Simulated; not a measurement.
# YbNi2Ge2, PBE: a self-consistent calculation at fixed positions

Program: an electronic-structure code (development build), plane waves with its own PAW datasets. The cell is strained, with displaced atoms. It was generated, and needn't be a real material.

## Input

Lengths are in Å, energies in eV and positions fractional. Keys for the starting density, mixing and convergence are left out.

```yaml
crystal:
  lattice:
    - [-0.018436, 4.021422, 0.009331]
    - [3.992026, -0.018436, 0.02798]
    - [1.952763, 1.990144, -4.836043]
  atoms:
    - { symbol: Yb, position: [0.000582, 0.985195, 0.023839] }
    - { symbol: Ni, position: [0.733005, 0.24669, 0.491191] }
    - { symbol: Ni, position: [0.286893, 0.731059, 0.492413] }
    - { symbol: Ge, position: [0.386292, 0.441414, 0.216633] }
    - { symbol: Ge, position: [0.59463, 0.634664, 0.746969] }
kpoints:
  mp_grid: { grid: [5, 5, 4], shift: [0.0, 0.5, 0.5] }
magnetization:
  spin_polarized: false
scf:
  occupations: { method: fermi_dirac }
  lower_state_search: "off"
hamiltonian:
  pseudopotentials: { kind: paw }
  xc: pbe
basis:
  ecutwfc: 420
```

## Result

- Free energy: -34066.4315 eV per cell, -6813.2863 eV per atom (its zero depends on the PAW datasets)
- Energy extrapolated to zero smearing: -34066.3330 eV per cell
- Valence electrons: 88
- k-points at the start of the run: 50
- Spin: not polarised

Electrons near each atom are the smooth valence density's integral over a sphere (radii in Å: Yb 1.40, Ni 1.38, Ge 1.40). The spheres may overlap, only waves up to 11 Å⁻¹ are summed, and the values aren't ionic charges.

| Atom | Electrons |
|---|---|
| Yb 1 | 22.10 |
| Ni 2 | 17.82 |
| Ni 3 | 18.04 |
| Ge 4 | 13.48 |
| Ge 5 | 13.51 |

Long-wave Fourier components of the smooth valence density, as the integral over the cell of the density times exp(-iG·r), in electrons:

| h k l | d, Å | Re | Im |
|---|---|---|---|
| 0 0 1 | 4.854 | -9.76 | -4.44 |
| 1 0 0 | 3.721 | -3.79 | -0.80 |
| 0 1 0 | 3.710 | -0.43 | 5.81 |
| 1 0 1 | 3.709 | 8.80 | -5.42 |
| 0 1 1 | 3.674 | 5.81 | 0.87 |
| 1 -1 0 | 2.846 | 8.02 | 7.46 |
| 1 1 1 | 2.820 | 7.77 | -3.69 |
| 0 1 -1 | 2.531 | 23.5 | 0.59 |
| 1 0 -1 | 2.527 | 27.7 | 1.17 |
| 1 0 2 | 2.515 | 20.6 | -1.26 |
| 0 1 2 | 2.497 | 25.2 | -3.29 |
| 1 -1 1 | 2.462 | 39.8 | -4.48 |
| 1 1 0 | 2.453 | 43.5 | 0.53 |
| 1 -1 -1 | 2.448 | 38.4 | -3.49 |

This state isn't known to be the ground state. Spin polarisation was switched off, and a magnetic state may lie much lower.
